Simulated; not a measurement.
# Tl2Tb4, PBE: a self-consistent calculation at fixed positions

Program: an electronic-structure code (development build), plane waves with its own PAW datasets. The cell is a known structure type with other elements put in, then strained and with its atoms displaced. It was generated, and needn't be a real material.

## Input

Lengths are in Å, energies in eV and positions fractional. Keys for the starting density, mixing and convergence are left out.

```yaml
crystal:
  lattice:
    - [2.648272, 4.589997, 0.036921]
    - [-2.67465, 4.605226, 0.03008]
    - [0.008534, 0.048255, 6.676392]
  atoms:
    - { symbol: Tl, position: [0.321831, 0.365304, 0.234412] }
    - { symbol: Tl, position: [0.688453, 0.673542, 0.746177] }
    - { symbol: Tb, position: [0.331154, 0.326537, 0.737135] }
    - { symbol: Tb, position: [0.708671, 0.660183, 0.240319] }
    - { symbol: Tb, position: [0.049716, 0.013005, 0.964777] }
    - { symbol: Tb, position: [0.984871, 0.01727, 0.496449] }
kpoints:
  mp_grid: { grid: [4, 4, 3], shift: [0.0, 0.5, 0.0] }
magnetization:
  spin_polarized: false
scf:
  occupations: { method: fermi_dirac }
  lower_state_search: "off"
hamiltonian:
  pseudopotentials: { kind: paw }
  xc: pbe
basis:
  ecutwfc: 420
```

## Result

- Free energy: -62644.9419 eV per cell, -10440.8236 eV per atom (its zero depends on the PAW datasets)
- Energy extrapolated to zero smearing: -62643.3880 eV per cell
- Valence electrons: 102
- k-points at the start of the run: 24
- Spin: not polarised

Electrons near each atom are the smooth valence density's integral over a sphere (radii in Å: Tl 1.40, Tb 1.40). The spheres may overlap, only waves up to 11 Å⁻¹ are summed, and the values aren't ionic charges.

| Atom | Electrons |
|---|---|
| Tl 1 | 11.48 |
| Tl 2 | 11.50 |
| Tb 3 | 16.97 |
| Tb 4 | 16.94 |
| Tb 5 | 16.93 |
| Tb 6 | 16.92 |

Long-wave Fourier components of the smooth valence density, as its integral over the cell times exp(-iG·r), in electrons:

| h k l | d, Å | Re | Im |
|---|---|---|---|
| 0 0 1 | 6.676 | 0.10 | 3.37 |
| 0 1 0 | 4.618 | 3.82 | -2.14 |
| 1 1 0 | 4.597 | 0.26 | -2.85 |
| 1 0 0 | 4.595 | 10.0 | -1.53 |
| 1 1 1 | 3.812 | -7.08 | -3.56 |
| 0 1 1 | 3.807 | 8.90 | 6.65 |
| 1 0 1 | 3.802 | 9.29 | -4.67 |
| 0 1 -1 | 3.789 | -10.3 | -4.17 |
| 1 0 -1 | 3.768 | -11.0 | -4.45 |
| 1 1 -1 | 3.761 | 4.09 | -7.43 |
| 0 0 2 | 3.338 | -16.4 | 0.51 |
| 1 1 2 | 2.720 | 42.2 | 1.44 |
| 1 0 2 | 2.713 | 33.0 | 3.36 |
| 0 1 2 | 2.712 | 37.0 | 4.99 |

This state isn't known to be the ground state.
